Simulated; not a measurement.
# PV, PBE: a self-consistent calculation at fixed positions

Program: an electronic-structure code (development build), plane waves with its own PAW datasets. The cell is a known structure type with other elements put in, at an estimated volume. It was generated, and needn't be a real material.

## Input

Lengths are in Å, energies in eV and positions fractional. Keys for the starting density, mixing and convergence are left out.

```yaml
crystal:
  lattice:
    - [0.0, 2.488228, 2.488228]
    - [2.488228, 0.0, 2.488228]
    - [2.488228, 2.488228, 0.0]
  atoms:
    - { symbol: P, position: [0.5, 0.5, 0.5] }
    - { symbol: V, position: [0.0, 0.0, 0.0] }
kpoints:
  mp_grid: { grid: [6, 6, 6], shift: [0.0, 0.0, 0.0] }
magnetization:
  spin_polarized: false
scf:
  occupations: { method: fermi_dirac }
  lower_state_search: "off"
hamiltonian:
  pseudopotentials: { kind: paw }
  xc: pbe
basis:
  ecutwfc: 420
```

## Result

- Free energy: -3668.9729 eV per cell, -1834.4864 eV per atom (its zero depends on the PAW datasets)
- Energy extrapolated to zero smearing: -3668.9228 eV per cell
- Valence electrons: 18
- k-points at the start of the run: 16
- Spin: not polarised

Electrons near each atom are the smooth valence density's integral over a sphere (radii in Å: P 1.39, V 1.40). The spheres may overlap, only waves up to 11 Å⁻¹ are summed, and the values aren't ionic charges.

| Atom | Electrons |
|---|---|
| P 1 | 4.78 |
| V 2 | 12.21 |

Long-wave Fourier components of the smooth valence density, as the integral over the cell of the density times exp(-iG·r), in electrons:

| h k l | d, Å | Re | Im |
|---|---|---|---|
| 0 0 1 | 2.873 | 6.43 | 0.00 |
| 0 1 0 | 2.873 | 6.43 | 0.00 |
| 1 0 0 | 2.873 | 6.43 | 0.00 |
| 1 1 1 | 2.873 | 6.43 | 0.00 |
| 0 1 1 | 2.488 | 8.15 | 0.00 |
| 1 0 1 | 2.488 | 8.15 | 0.00 |
| 1 1 0 | 2.488 | 8.15 | 0.00 |
| 0 1 -1 | 1.759 | 4.86 | 0.00 |
| 1 0 -1 | 1.759 | 4.86 | 0.00 |
| 1 1 2 | 1.759 | 4.86 | 0.00 |
| 1 2 1 | 1.759 | 4.86 | 0.00 |
| 1 -1 0 | 1.759 | 4.86 | 0.00 |
| 2 1 1 | 1.759 | 4.86 | 0.00 |
| 0 1 2 | 1.500 | 3.98 | 0.00 |

This state isn't known to be the ground state.
